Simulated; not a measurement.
# Y2S6Ag2, PBE: a self-consistent calculation at fixed positions

Program: an electronic-structure code (development build), plane waves with its own PAW datasets. The cell is a known structure type with other elements put in, then strained and with its atoms displaced. It was generated, and needn't be a real material.

## Input

Lengths are in Å, energies in eV and positions fractional. Keys for the starting density, mixing and convergence are left out.

```yaml
crystal:
  lattice:
    - [3.419445, 0.001685, 0.002108]
    - [1.706213, -7.161018, -0.018474]
    - [-0.00484, -0.021524, -7.903491]
  atoms:
    - { symbol: "Y", position: [0.245887, 0.483084, 0.763206] }
    - { symbol: "Y", position: [0.683649, 0.53994, 0.243163] }
    - { symbol: S, position: [0.852422, 0.218344, 0.768895] }
    - { symbol: S, position: [0.08596, 0.789213, 0.251036] }
    - { symbol: Ag, position: [0.029521, 0.967658, 0.499236] }
    - { symbol: Ag, position: [0.036598, 0.010387, 0.994461] }
    - { symbol: S, position: [0.663936, 0.66308, 0.570045] }
    - { symbol: S, position: [0.285316, 0.341037, 0.093051] }
    - { symbol: S, position: [0.327786, 0.33641, 0.426408] }
    - { symbol: S, position: [0.678811, 0.646848, 0.91616] }
kpoints:
  mp_grid: { grid: [5, 3, 3], shift: [0.0, 0.0, 0.5] }
magnetization:
  spin_polarized: false
scf:
  occupations: { method: gaussian, width: 0.1118 }
  lower_state_search: "off"
hamiltonian:
  pseudopotentials: { kind: paw }
  xc: pbe
basis:
  ecutwfc: 420
```

## Result

- Free energy: -28295.1241 eV per cell, -2829.5124 eV per atom (its zero depends on the PAW datasets)
- Energy extrapolated to zero smearing: -28295.1055 eV per cell
- Valence electrons: 96
- k-points at the start of the run: 23
- Spin: not polarised

Electrons near each atom are the smooth valence density's integral over a sphere (radii in Å: Y 1.40, S 1.32, Ag 1.40). The spheres may overlap, only waves up to 11 Å⁻¹ are summed, and the values aren't ionic charges.

| Atom | Electrons |
|---|---|
| Y 1 | 9.43 |
| Y 2 | 9.40 |
| S 3 | 5.43 |
| S 4 | 5.53 |
| Ag 5 | 17.93 |
| Ag 6 | 17.98 |
| S 7 | 5.34 |
| S 8 | 5.35 |
| S 9 | 5.22 |
| S 10 | 5.51 |

Long-wave Fourier components of the smooth valence density, as its integral over the cell times exp(-iG·r), in electrons:

| h k l | d, Å | Re | Im |
|---|---|---|---|
| 0 0 1 | 7.903 | 1.27 | 0.10 |
| 0 1 0 | 7.162 | 7.11 | 3.46 |
| 0 1 1 | 5.322 | 3.76 | -4.93 |
| 0 1 -1 | 5.293 | -5.43 | -5.10 |
| 0 0 2 | 3.952 | 16.3 | 2.63 |
| 0 2 0 | 3.581 | 27.2 | 2.01 |
| 0 1 2 | 3.468 | 34.7 | 1.88 |
| 0 1 -2 | 3.452 | 33.5 | 0.66 |
| 1 0 0 | 3.327 | 23.6 | -5.37 |
| 1 1 0 | 3.325 | 25.0 | -3.51 |
| 0 2 1 | 3.268 | 6.04 | -6.21 |
| 0 2 -1 | 3.255 | -1.76 | -8.55 |
| 1 0 -1 | 3.069 | -1.26 | -2.25 |
| 1 1 1 | 3.065 | -3.70 | -4.54 |

This state isn't known to be the ground state.
